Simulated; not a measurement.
# Cr4O6, r2SCAN +U: a self-consistent calculation at fixed positions

Program: an electronic-structure code (development build), plane waves with its own PAW datasets. The cell is strained, with displaced atoms. It was generated, and needn't be a real material.

## Input

Lengths are in Å, energies in eV and positions fractional. Keys for the starting density, mixing and convergence are left out.

```yaml
crystal:
  lattice:
    - [5.18478639, -0.12404798, 0.0508128]
    - [2.87225341, 3.94050445, 0.13429841]
    - [2.97558843, 1.48903801, 4.04612092]
  atoms:
    - { symbol: Cr, position: [0.08056391, 0.11053129, 0.12409998], spin: 3.0 }
    - { symbol: Cr, position: [0.38357621, 0.41416022, 0.39823501], spin: -3.0 }
    - { symbol: Cr, position: [0.9182299, 0.88892341, 0.88316892], spin: 3.0 }
    - { symbol: Cr, position: [0.59473878, 0.5883013, 0.60310932], spin: 3.0 }
    - { symbol: O, position: [0.68682772, 0.81585578, 0.23882817] }
    - { symbol: O, position: [0.27698488, 0.70391517, 0.79185523] }
    - { symbol: O, position: [0.81290634, 0.24882524, 0.70258896] }
    - { symbol: O, position: [0.30962007, 0.17225887, 0.75818622] }
    - { symbol: O, position: [0.73918455, 0.31737628, 0.20919725] }
    - { symbol: O, position: [0.19849899, 0.73523168, 0.3203273] }
kpoints:
  mp_grid: { grid: [5, 5, 5], shift: [0.0, 0.5, 0.5] }
magnetization:
  spin_polarized: true
scf:
  occupations: { method: fermi_dirac, width: 0.014 }
hamiltonian:
  pseudopotentials: { kind: paw }
  xc: r2scan
  hubbard:
    projectors: all-electron-ortho-atomic
    sites: [{ species: Cr, l: d, u_eff: 4.9 }]
basis:
  ecutwfc: 500
```

## Result

- Free energy: -16875.9810 eV per cell, -1687.5981 eV per atom (its zero depends on the PAW datasets)
- Energy extrapolated to zero smearing: -16875.9810 eV per cell
- Valence electrons: 92
- k-points at the start of the run: 63
- Spin: collinear
- Total spin moment of the cell: about 0.0 μB

Electrons near each atom are the smooth valence density's integral over a sphere (radii in Å: Cr 1.40, O 0.95). The spheres may overlap, only waves up to 11 Å⁻¹ are summed, and the values aren't ionic charges. The spin moments are the program's own, from other spheres that don't overlap.

| Atom | Electrons | Spin moment, μB |
|---|---|---|
| Cr 1 | 19.33 | 1.21 |
| Cr 2 | 20.49 | -0.95 |
| Cr 3 | 19.68 | -1.15 |
| Cr 4 | 20.53 | 1.06 |
| O 5 | 6.57 | 0.00 |
| O 6 | 7.18 | -0.01 |
| O 7 | 7.38 | 0.00 |
| O 8 | 6.51 | 0.00 |
| O 9 | 6.90 | 0.00 |
| O 10 | 7.73 | 0.01 |

Long-wave Fourier components of the smooth valence density, as its integral over the cell times exp(-iG·r), in electrons:

| h k l | d, Å | Re | Im |
|---|---|---|---|
| 1 1 1 | 4.303 | -1.68 | 0.46 |
| 1 0 0 | 3.989 | 0.34 | -1.16 |
| 0 0 1 | 3.974 | -2.03 | -0.01 |
| 0 1 0 | 3.698 | -1.36 | 0.50 |
| 1 0 1 | 3.500 | 19.9 | 0.96 |
| 0 1 1 | 3.454 | 18.6 | 0.76 |
| 1 1 0 | 3.374 | 22.8 | -0.96 |
| 1 1 2 | 2.610 | -36.5 | 2.44 |
| 2 1 1 | 2.583 | -34.1 | -2.68 |
| 1 0 -1 | 2.420 | 22.9 | 2.14 |
| 1 2 1 | 2.406 | -32.4 | 0.31 |
| 1 -1 0 | 2.330 | 22.4 | 1.53 |
| 0 1 -1 | 2.300 | 24.1 | -1.02 |
| 2 1 2 | 2.246 | -0.48 | 1.64 |

This state isn't known to be the ground state.
